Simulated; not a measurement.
# CsICl2, r2SCAN: a self-consistent calculation at fixed positions

Program: an electronic-structure code (development build), plane waves with its own PAW datasets. The cell is disordered. It was generated, and needn't be a real material.

## Input

Lengths are in Å, energies in eV and positions fractional. Keys for the starting density, mixing and convergence are left out.

```yaml
crystal:
  lattice:
    - [4.559593, -0.207851, 0.518216]
    - [-0.567314, 3.832153, 0.229503]
    - [-0.016573, -0.165899, 3.794273]
  atoms:
    - { symbol: Cs, position: [0.109322, 0.047204, 0.977262] }
    - { symbol: I, position: [0.625217, 0.567871, 0.726106] }
    - { symbol: Cl, position: [0.05489, 0.52772, 0.475228] }
    - { symbol: Cl, position: [0.660034, 0.078596, 0.492201] }
kpoints:
  mp_grid: { grid: [4, 5, 5], shift: [0.5, 0.5, 0.5] }
magnetization:
  spin_polarized: false
scf:
  occupations: { method: fermi_dirac }
  lower_state_search: "off"
hamiltonian:
  pseudopotentials: { kind: paw }
  xc: r2scan
basis:
  ecutwfc: 500
```

## Result

- Free energy: -15368.3788 eV per cell, -3842.0947 eV per atom (its zero depends on the PAW datasets)
- Energy extrapolated to zero smearing: -15368.3545 eV per cell
- Valence electrons: 40
- k-points at the start of the run: 50
- Spin: not polarised

Electrons near each atom are the smooth valence density's integral over a sphere (radii in Å: Cs 1.40, I 1.40, Cl 1.28). The spheres may overlap, only waves up to 11 Å⁻¹ are summed, and the values aren't ionic charges.

| Atom | Electrons |
|---|---|
| Cs 1 | 7.14 |
| I 2 | 16.15 |
| Cl 3 | 6.98 |
| Cl 4 | 7.11 |

Long-wave Fourier components of the smooth valence density, as its integral over the cell times exp(-iG·r), in electrons:

| h k l | d, Å | Re | Im |
|---|---|---|---|
| 1 0 0 | 4.486 | -2.97 | 8.33 |
| 0 1 0 | 3.812 | -7.23 | 2.36 |
| 0 0 1 | 3.772 | -6.35 | 11.5 |
| 1 -1 0 | 3.215 | 6.01 | -2.50 |
| 1 0 1 | 3.067 | -4.91 | -12.1 |
| 1 0 -1 | 2.736 | 7.84 | 2.67 |
| 0 1 1 | 2.733 | 0.14 | -8.05 |
| 1 1 0 | 2.670 | 1.68 | -5.97 |
| 0 1 -1 | 2.632 | 7.08 | 7.10 |
| 1 -1 1 | 2.511 | 8.61 | 6.65 |
| 1 -1 -1 | 2.388 | 1.76 | -9.91 |
| 1 1 1 | 2.284 | 9.82 | -0.14 |
| 2 0 0 | 2.243 | 0.95 | -11.8 |
| 2 -1 0 | 2.113 | -3.88 | 4.72 |

This state isn't known to be the ground state.
